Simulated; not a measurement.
# Cr2Sb2, a composed functional: a self-consistent calculation at fixed positions

Program: an electronic-structure code (development build), plane waves with its own PAW datasets. The cell matches entry 9008889 of the Crystallography Open Database, at 0.983 times its volume per atom.

## Input

Lengths are in Å, energies in eV and positions fractional. Keys for the starting density, mixing and convergence are left out.

```yaml
crystal:
  lattice:
    - [2.042412, 3.537559, 0.0]
    - [-2.042412, 3.537559, 0.0]
    - [0.0, 0.0, 5.409309]
  atoms:
    - { symbol: Cr, position: [0.0, 0.0, 0.0] }
    - { symbol: Cr, position: [0.0, 0.0, 0.5] }
    - { symbol: Sb, position: [0.33333, 0.33334, 0.25] }
    - { symbol: Sb, position: [0.66666, 0.66667, 0.75] }
kpoints:
  mp_grid: { grid: [3, 3, 2], shift: [0, 0, 0] }
magnetization:
  spin_polarized: false
scf:
  occupations: { method: fermi_dirac, width: 0.0386 }
hamiltonian:
  pseudopotentials: { kind: paw }
  xc:
    exchange: pbe
    correlation: pbe
    exx: { coeff: 0.307, omega: 0.305 }
basis:
  ecutwfc: 420
```

## Result

The hybrid ran on the mesh above. Its free energy and density were then corrected to a 5×5×4 mesh, by adding the change that a PBE run showed between the two meshes.

- Free energy: -19727.8165 eV per cell, -4931.9541 eV per atom (its zero depends on the PAW datasets)
- Valence electrons: 58
- k-points at the start of the run: 6
- Spin: not polarised

Electrons near each atom are the smooth valence density's integral over a sphere (radii in Å: Cr 1.40, Sb 1.40). The spheres may overlap, only waves up to 11 Å⁻¹ are summed, and the values aren't ionic charges.

| Atom | Electrons |
|---|---|
| Cr 1 | 13.41 |
| Cr 2 | 13.41 |
| Sb 3 | 13.23 |
| Sb 4 | 13.23 |

Long-wave Fourier components of the smooth valence density, as its integral over the cell times exp(-iG·r), in electrons:

| h k l | d, Å | Re | Im |
|---|---|---|---|
| 0 1 0 | 3.538 | 10.7 | 0.00 |
| 1 0 0 | 3.538 | 10.7 | 0.00 |
| 1 1 0 | 3.538 | 10.7 | 0.00 |
| 0 1 1 | 2.961 | -15.1 | 0.00 |
| 0 1 -1 | 2.961 | 15.1 | 0.00 |
| 1 0 1 | 2.961 | -15.1 | 0.00 |
| 1 0 -1 | 2.961 | 15.1 | 0.00 |
| 1 1 1 | 2.961 | 15.1 | 0.00 |
| 1 1 -1 | 2.961 | -15.1 | 0.00 |
| 0 0 2 | 2.705 | 0.97 | 0.00 |
| 0 1 2 | 2.149 | 20.4 | 0.00 |
| 0 1 -2 | 2.149 | 20.4 | 0.00 |
| 1 0 2 | 2.149 | 20.4 | 0.00 |
| 1 0 -2 | 2.149 | 20.4 | 0.00 |

This state isn't known to be the ground state.
